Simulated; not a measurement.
# CuC2N2S2, r2SCAN: a self-consistent calculation at fixed positions

Program: an electronic-structure code (development build), plane waves with its own PAW datasets. The cell is strained, with displaced atoms. It was generated, and needn't be a real material.

## Input

Lengths are in Å, energies in eV and positions fractional. Keys for the starting density, mixing and convergence are left out.

```yaml
crystal:
  lattice:
    - [3.947909, 0.044962, 0.003116]
    - [1.733626, 5.290388, -0.039571]
    - [0.542921, 1.082134, 5.839815]
  atoms:
    - { symbol: Cu, position: [0.990241, 0.999296, 0.999809], spin: 1.0 }
    - { symbol: C, position: [0.229828, 0.513766, 0.796313] }
    - { symbol: C, position: [0.77642, 0.491499, 0.201143] }
    - { symbol: "N", position: [0.836737, 0.287272, 0.151844] }
    - { symbol: "N", position: [0.160738, 0.713991, 0.837829] }
    - { symbol: S, position: [0.325115, 0.217021, 0.723486] }
    - { symbol: S, position: [0.670755, 0.766514, 0.289563] }
kpoints:
  mp_grid: { grid: [5, 4, 3], shift: [0.0, 0.0, 0.5] }
magnetization:
  spin_polarized: true
scf:
  occupations: { method: fermi_dirac, width: 0.0904 }
hamiltonian:
  pseudopotentials: { kind: paw }
  xc: r2scan
basis:
  ecutwfc: 500
```

## Result

- Free energy: -9713.9366 eV per cell, -1387.7052 eV per atom (its zero depends on the PAW datasets)
- Energy extrapolated to zero smearing: -9713.9315 eV per cell
- Valence electrons: 49
- k-points at the start of the run: 31
- Spin: collinear
- Total spin moment of the cell: about 1.0 μB

Electrons near each atom are the smooth valence density's integral over a sphere (radii in Å: Cu 1.40, C 1.06, N 1.02, S 1.32). The spheres may overlap, only waves up to 11 Å⁻¹ are summed, and the values aren't ionic charges. The spin moments are the program's own, from other spheres that don't overlap.

| Atom | Electrons | Spin moment, μB |
|---|---|---|
| Cu 1 | 18.76 | 0.53 |
| C 2 | 4.90 | 0.00 |
| C 3 | 4.84 | -0.01 |
| N 4 | 5.38 | 0.05 |
| N 5 | 5.47 | 0.04 |
| S 6 | 5.53 | 0.06 |
| S 7 | 5.66 | 0.04 |

Long-wave Fourier components of the smooth valence density, as the integral over the cell of the density times exp(-iG·r), in electrons:

| h k l | d, Å | Re | Im |
|---|---|---|---|
| 0 0 1 | 5.848 | 22.4 | 0.26 |
| 0 1 0 | 5.191 | 10.0 | 0.23 |
| 0 1 1 | 4.267 | 13.9 | -0.02 |
| 1 0 0 | 3.736 | 17.4 | 0.95 |
| 1 1 0 | 3.611 | 14.2 | 0.64 |
| 0 1 -1 | 3.585 | 13.0 | -0.73 |
| 1 1 1 | 3.308 | 8.09 | 1.07 |
| 1 0 1 | 3.197 | 31.8 | 1.02 |
| 1 0 -1 | 3.101 | 3.42 | 0.82 |
| 0 0 2 | 2.924 | 3.76 | 0.19 |
| 1 1 -1 | 2.881 | 26.9 | 0.80 |
| 0 1 2 | 2.760 | 9.65 | -0.18 |
| 1 -1 0 | 2.664 | 10.4 | 0.58 |
| 0 2 0 | 2.595 | 7.90 | -0.41 |

This state isn't known to be the ground state.
